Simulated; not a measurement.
# Mg4Sb4Ba2, r2SCAN: a self-consistent calculation at fixed positions

Program: an electronic-structure code (development build), plane waves with its own PAW datasets. The cell is strained, with displaced atoms. It was generated, and needn't be a real material.

## Input

Lengths are in Å, energies in eV and positions fractional. Keys for the starting density, mixing and convergence are left out.

```yaml
crystal:
  lattice:
    - [7.128, 4.02392, 0.0356]
    - [-2.372046, 4.017071, -0.05433]
    - [2.454333, 3.958048, 8.057015]
  atoms:
    - { symbol: Mg, position: [0.353283, 0.681547, 0.62892] }
    - { symbol: Mg, position: [0.849706, 0.193067, 0.627813] }
    - { symbol: Mg, position: [0.136308, 0.826779, 0.372443] }
    - { symbol: Mg, position: [0.655756, 0.304096, 0.376839] }
    - { symbol: Sb, position: [0.029165, 0.358911, 0.270129] }
    - { symbol: Sb, position: [0.543275, 0.864843, 0.265662] }
    - { symbol: Sb, position: [0.462796, 0.134376, 0.734786] }
    - { symbol: Sb, position: [0.966837, 0.639804, 0.733204] }
    - { symbol: Ba, position: [0.006887, 0.995829, 0.004675] }
    - { symbol: Ba, position: [0.497684, 0.518381, 0.994858] }
kpoints:
  mp_grid: { grid: [3, 4, 3], shift: [0.5, 0.5, 0.5] }
magnetization:
  spin_polarized: false
scf:
  occupations: { method: fermi_dirac, width: 0.0496 }
  lower_state_search: "off"
hamiltonian:
  pseudopotentials: { kind: paw }
  xc: r2scan
basis:
  ecutwfc: 500
```

## Result

- Free energy: -45640.4359 eV per cell, -4564.0436 eV per atom (its zero depends on the PAW datasets)
- Energy extrapolated to zero smearing: -45640.4359 eV per cell
- Valence electrons: 120
- k-points at the start of the run: 18
- Spin: not polarised

Electrons near each atom are the smooth valence density's integral over a sphere (radii in Å: Mg 1.40, Sb 1.40, Ba 1.40). The spheres may overlap, only waves up to 11 Å⁻¹ are summed, and the values aren't ionic charges.

| Atom | Electrons |
|---|---|
| Mg 1 | 8.88 |
| Mg 2 | 8.88 |
| Mg 3 | 8.87 |
| Mg 4 | 8.91 |
| Sb 5 | 13.35 |
| Sb 6 | 13.28 |
| Sb 7 | 13.33 |
| Sb 8 | 13.30 |
| Ba 9 | 7.37 |
| Ba 10 | 7.36 |

Long-wave Fourier components of the smooth valence density, as its integral over the cell times exp(-iG·r), in electrons:

| h k l | d, Å | Re | Im |
|---|---|---|---|
| 0 0 1 | 8.065 | -15.3 | 0.30 |
| 1 0 1 | 7.323 | 0.84 | -2.74 |
| 1 0 0 | 7.274 | 1.05 | 1.20 |
| 1 0 2 | 4.511 | -0.90 | 0.01 |
| 0 1 0 | 4.508 | 1.21 | 0.09 |
| 1 0 -1 | 4.476 | -2.42 | 0.27 |
| 0 1 1 | 4.453 | -0.65 | 0.04 |
| 2 0 1 | 4.092 | -28.6 | -0.16 |
| 1 -1 0 | 4.086 | -25.9 | 0.30 |
| 0 0 2 | 4.032 | -33.6 | 0.56 |
| 1 1 1 | 4.018 | -28.0 | -0.32 |
| 1 -1 1 | 3.681 | 40.0 | -0.40 |
| 2 0 2 | 3.661 | 5.77 | 0.28 |
| 2 0 0 | 3.637 | 38.1 | -0.49 |

This state isn't known to be the ground state.
